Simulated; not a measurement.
# EuCuGa3, r2SCAN: a self-consistent calculation at fixed positions

Program: an electronic-structure code (development build), plane waves with its own PAW datasets. The cell is strained, with displaced atoms. It was generated, and needn't be a real material.

## Input

Lengths are in Å, energies in eV and positions fractional. Keys for the starting density, mixing and convergence are left out.

```yaml
crystal:
  lattice:
    - [-0.00669, 4.221869, 0.015099]
    - [4.218288, -0.00669, -0.013287]
    - [2.122475, 2.08864, -5.296283]
  atoms:
    - { symbol: Eu, position: [0.143217, 0.218685, 0.728595] }
    - { symbol: Cu, position: [0.564576, 0.530804, 0.922007] }
    - { symbol: Ga, position: [0.806372, 0.473761, 0.283085] }
    - { symbol: Ga, position: [0.390782, 0.908558, 0.221837] }
    - { symbol: Ga, position: [0.698151, 0.717961, 0.533718] }
kpoints:
  mp_grid: { grid: [5, 5, 4], shift: [0.0, 0.0, 0.0] }
magnetization:
  spin_polarized: false
scf:
  occupations: { method: tetrahedron }
hamiltonian:
  pseudopotentials: { kind: paw }
  xc: r2scan
basis:
  ecutwfc: 500
```

## Result

- Free energy: -26774.9278 eV per cell, -5354.9856 eV per atom (its zero depends on the PAW datasets)
- Valence electrons: 75
- k-points at the start of the run: 51
- Spin: not polarised

Electrons near each atom are the smooth valence density's integral over a sphere (radii in Å: Eu 1.40, Cu 1.40, Ga 1.40). The spheres may overlap, only waves up to 11 Å⁻¹ are summed, and the values aren't ionic charges.

| Atom | Electrons |
|---|---|
| Eu 1 | 14.71 |
| Cu 2 | 18.90 |
| Ga 3 | 12.40 |
| Ga 4 | 12.11 |
| Ga 5 | 12.87 |

Long-wave Fourier components of the smooth valence density, as its integral over the cell times exp(-iG·r), in electrons:

| h k l | d, Å | Re | Im |
|---|---|---|---|
| 0 0 1 | 5.297 | 1.99 | 1.83 |
| 1 0 0 | 3.932 | -15.3 | 10.2 |
| 0 1 1 | 3.928 | 3.05 | -8.53 |
| 1 0 1 | 3.912 | -5.92 | -2.04 |
| 0 1 0 | 3.910 | -17.2 | 5.66 |
| 1 -1 0 | 2.989 | 18.1 | -6.56 |
| 1 1 1 | 2.979 | 13.6 | 0.87 |
| 1 0 -1 | 2.718 | -16.0 | -7.19 |
| 0 1 2 | 2.716 | -8.65 | -2.72 |
| 0 1 -1 | 2.699 | -16.0 | 0.31 |
| 1 0 2 | 2.699 | -19.4 | 7.33 |
| 0 0 2 | 2.648 | -8.49 | 6.14 |
| 1 -1 -1 | 2.614 | 12.6 | -30.3 |
| 1 1 0 | 2.597 | -5.51 | -34.3 |

This state isn't known to be the ground state.
